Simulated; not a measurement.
# Sb3Be4Na4, r2SCAN: a self-consistent calculation at fixed positions

Program: an electronic-structure code (development build), plane waves with its own PAW datasets. The cell is a crystal's, with a point defect. It was generated, and needn't be a real material.

## Input

Lengths are in Å, energies in eV and positions fractional. Keys for the starting density, mixing and convergence are left out.

```yaml
crystal:
  lattice:
    - [6.279664, 3.303356, 0.159362]
    - [-2.290217, 3.644563, 0.14479]
    - [4.301326, 0.214872, 9.174269]
  atoms:
    - { symbol: Sb, position: [0.047588, 0.64218, 0.258091] }
    - { symbol: Sb, position: [0.477398, 0.882876, 0.767113] }
    - { symbol: Sb, position: [0.978378, 0.392197, 0.762807] }
    - { symbol: Be, position: [0.275756, 0.401438, 0.760105] }
    - { symbol: Be, position: [0.775621, 0.864885, 0.749612] }
    - { symbol: Be, position: [0.201913, 0.138054, 0.243133] }
    - { symbol: Be, position: [0.746394, 0.642548, 0.257539] }
    - { symbol: Na, position: [0.972521, 0.980938, 0.008576] }
    - { symbol: Na, position: [0.519965, 0.487302, 0.973751] }
    - { symbol: Na, position: [0.273244, 0.766695, 0.518] }
    - { symbol: Na, position: [0.732054, 0.243308, 0.516161] }
kpoints:
  mp_grid: { grid: [3, 4, 2], shift: [0.0, 0.0, 0.0] }
magnetization:
  spin_polarized: false
scf:
  occupations: { method: fermi_dirac, width: 0.0336 }
  lower_state_search: "off"
hamiltonian:
  pseudopotentials: { kind: paw }
  xc: r2scan
basis:
  ecutwfc: 500
```

## Result

- Free energy: -25822.3896 eV per cell, -2347.4900 eV per atom (its zero depends on the PAW datasets)
- Energy extrapolated to zero smearing: -25822.3798 eV per cell
- Valence electrons: 89
- k-points at the start of the run: 14
- Spin: not polarised

Electrons near each atom are the smooth valence density's integral over a sphere (radii in Å: Sb 1.40, Be 1.31, Na 1.40). The spheres may overlap, only waves up to 11 Å⁻¹ are summed, and the values aren't ionic charges.

| Atom | Electrons |
|---|---|
| Sb 1 | 13.39 |
| Sb 2 | 13.41 |
| Sb 3 | 13.36 |
| Be 4 | 1.95 |
| Be 5 | 1.97 |
| Be 6 | 1.54 |
| Be 7 | 1.61 |
| Na 8 | 8.21 |
| Na 9 | 8.26 |
| Na 10 | 8.20 |
| Na 11 | 8.21 |

Long-wave Fourier components of the smooth valence density, as its integral over the cell times exp(-iG·r), in electrons:

| h k l | d, Å | Re | Im |
|---|---|---|---|
| 0 0 1 | 9.143 | 2.00 | 16.7 |
| 1 0 1 | 6.704 | -2.55 | -12.7 |
| 1 0 0 | 6.487 | 10.7 | -1.36 |
| 1 0 2 | 4.732 | -13.2 | 3.29 |
| 0 0 2 | 4.571 | -9.74 | 4.15 |
| 1 0 -1 | 4.508 | 4.36 | 15.2 |
| 0 1 0 | 4.239 | -6.64 | 9.88 |
| 0 1 -1 | 4.106 | -8.63 | -4.84 |
| 1 -1 1 | 3.799 | 8.25 | -9.38 |
| 0 1 1 | 3.629 | 7.07 | 4.53 |
| 1 -1 0 | 3.555 | -23.3 | 4.35 |
| 1 1 0 | 3.541 | 8.62 | -4.46 |
| 2 0 1 | 3.534 | 16.5 | 11.1 |
| 1 -1 2 | 3.463 | 21.2 | -5.97 |

This state isn't known to be the ground state.
